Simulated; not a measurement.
# Sr2B2Cl2, PBE: a self-consistent calculation at fixed positions

Program: an electronic-structure code (development build), plane waves with its own PAW datasets. The cell is a known structure type with other elements put in, then strained and with its atoms displaced. It was generated, and needn't be a real material.

## Input

Lengths are in Å, energies in eV and positions fractional. Keys for the starting density, mixing and convergence are left out.

```yaml
crystal:
  lattice:
    - [4.174441, -0.00066, -0.026931]
    - [-0.00066, 4.102581, 0.106778]
    - [-0.045724, 0.181289, 7.050191]
  atoms:
    - { symbol: Sr, position: [0.999732, 0.491103, 0.199924] }
    - { symbol: Sr, position: [0.507782, 0.9978, 0.799003] }
    - { symbol: B, position: [0.997477, 0.013947, 0.998553] }
    - { symbol: B, position: [0.493393, 0.494112, 0.000718] }
    - { symbol: Cl, position: [0.998916, 0.500395, 0.662397] }
    - { symbol: Cl, position: [0.499039, 0.004147, 0.338369] }
kpoints:
  mp_grid: { grid: [4, 5, 3], shift: [0.0, 0.5, 0.0] }
magnetization:
  spin_polarized: false
scf:
  occupations: { method: fermi_dirac, width: 0.0279 }
  lower_state_search: "off"
hamiltonian:
  pseudopotentials: { kind: paw }
  xc: pbe
basis:
  ecutwfc: 420
```

## Result

- Free energy: -9557.8281 eV per cell, -1592.9714 eV per atom (its zero depends on the PAW datasets)
- Energy extrapolated to zero smearing: -9557.8201 eV per cell
- Valence electrons: 40
- k-points at the start of the run: 31
- Spin: not polarised

Electrons near each atom are the smooth valence density's integral over a sphere (radii in Å: Sr 1.40, B 1.15, Cl 1.28). The spheres may overlap, only waves up to 11 Å⁻¹ are summed, and the values aren't ionic charges.

| Atom | Electrons |
|---|---|
| Sr 1 | 8.29 |
| Sr 2 | 8.29 |
| B 3 | 2.39 |
| B 4 | 2.39 |
| Cl 5 | 6.20 |
| Cl 6 | 6.20 |

Long-wave Fourier components of the smooth valence density, as its integral over the cell times exp(-iG·r), in electrons:

| h k l | d, Å | Re | Im |
|---|---|---|---|
| 0 0 1 | 7.043 | 3.93 | 0.04 |
| 1 0 0 | 4.174 | 0.00 | 0.28 |
| 0 1 0 | 4.098 | 0.00 | -0.61 |
| 0 1 1 | 3.625 | -0.54 | 3.09 |
| 1 0 -1 | 3.611 | 0.36 | 3.32 |
| 1 0 1 | 3.571 | -0.24 | -3.19 |
| 0 0 2 | 3.521 | -9.23 | -0.03 |
| 0 1 -1 | 3.465 | 0.41 | -3.39 |
| 1 1 0 | 2.925 | -13.4 | -0.04 |
| 1 -1 0 | 2.924 | -13.4 | 0.52 |
| 1 -1 -1 | 2.746 | 2.92 | 0.35 |
| 0 1 2 | 2.742 | -0.10 | 10.3 |
| 1 1 1 | 2.728 | 2.49 | -0.06 |
| 1 0 -2 | 2.709 | 0.08 | 9.89 |

This state isn't known to be the ground state.
